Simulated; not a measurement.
# Cu2Eu2O4, a composed functional +U: a self-consistent calculation at fixed positions

Program: an electronic-structure code (development build), plane waves with its own PAW datasets. The cell is a known structure type with other elements put in, at an estimated volume. It was generated, and needn't be a real material.

## Input

Lengths are in Å, energies in eV and positions fractional. Keys for the starting density, mixing and convergence are left out.

```yaml
crystal:
  lattice:
    - [3.51007632, 0.0, 0.0]
    - [-1.75503866, 3.03982098, 0.0]
    - [0.0, 0.0, 12.43224057]
  atoms:
    - { symbol: Cu, position: [0.3333, 0.6667, 0.25], spin: 1.0 }
    - { symbol: Cu, position: [0.6666, 0.3333, 0.75], spin: -1.0 }
    - { symbol: Eu, position: [0.0, 0.0, 0.5], spin: 7.0 }
    - { symbol: Eu, position: [0.0, 0.0, 0.0], spin: -7.0 }
    - { symbol: O, position: [0.3333, 0.6667, 0.08928] }
    - { symbol: O, position: [0.6666, 0.3333, 0.58928] }
    - { symbol: O, position: [0.3333, 0.6667, 0.41072] }
    - { symbol: O, position: [0.6667, 0.3334, 0.91072] }
kpoints:
  mp_grid: { grid: [6, 6, 2], shift: [0.0, 0.0, 0.5] }
magnetization:
  spin_polarized: true
scf:
  occupations: { method: fermi_dirac }
  lower_state_search: "off"
hamiltonian:
  pseudopotentials: { kind: paw }
  xc:
    exchange: { pbe: { weight: 1.0, kappa: 0.574, mu: 0.1018 } }
    correlation: { pbe: 1.0 }
  hubbard:
    projectors: atomic
    sites:
      - { species: Cu, l: d, u: 2.46, j: 0.87 }
      - { species: Eu, l: f, u: 5.41, j: 0.74 }
basis:
  ecutwfc: 420
```

## Result

- Free energy: -32623.5110 eV per cell, -4077.9389 eV per atom (its zero depends on the PAW datasets)
- Energy extrapolated to zero smearing: -32623.5073 eV per cell
- Valence electrons: 96
- k-points at the start of the run: 36
- Spin: collinear
- Total spin moment of the cell: about 0.0 μB

Electrons near each atom are the smooth valence density's integral over a sphere (radii in Å: Cu 1.40, Eu 1.40, O 0.95). The spheres may overlap, only waves up to 11 Å⁻¹ are summed, and the values aren't ionic charges. The spin moments are the program's own, from other spheres that don't overlap.

| Atom | Electrons | Spin moment, μB |
|---|---|---|
| Cu 1 | 18.34 | 0.00 |
| Cu 2 | 18.34 | 0.00 |
| Eu 3 | 14.87 | 5.91 |
| Eu 4 | 14.87 | -5.91 |
| O 5 | 5.64 | 0.06 |
| O 6 | 5.64 | -0.06 |
| O 7 | 5.64 | -0.06 |
| O 8 | 5.64 | 0.06 |

Long-wave Fourier components of the smooth valence density, as the integral over the cell of the density times exp(-iG·r), in electrons:

| h k l | d, Å | Re | Im |
|---|---|---|---|
| 0 0 2 | 6.216 | 3.33 | 0.00 |
| 0 0 4 | 3.108 | 37.9 | 0.00 |
| 0 1 0 | 3.040 | -4.36 | 0.00 |
| 1 -1 0 | 3.040 | -4.37 | -0.01 |
| 1 0 0 | 3.040 | -4.37 | -0.01 |
| 0 1 1 | 2.953 | 33.1 | 0.00 |
| 0 1 -1 | 2.953 | -33.1 | 0.00 |
| 1 -1 1 | 2.953 | 33.1 | 0.01 |
| 1 -1 -1 | 2.953 | -33.1 | -0.01 |
| 1 0 1 | 2.953 | -33.1 | -0.01 |
| 1 0 -1 | 2.953 | 33.1 | 0.01 |
| 0 1 2 | 2.731 | 27.7 | 0.00 |
| 0 1 -2 | 2.731 | 27.7 | 0.00 |
| 1 -1 2 | 2.731 | 27.7 | 0.00 |

This state isn't known to be the ground state.
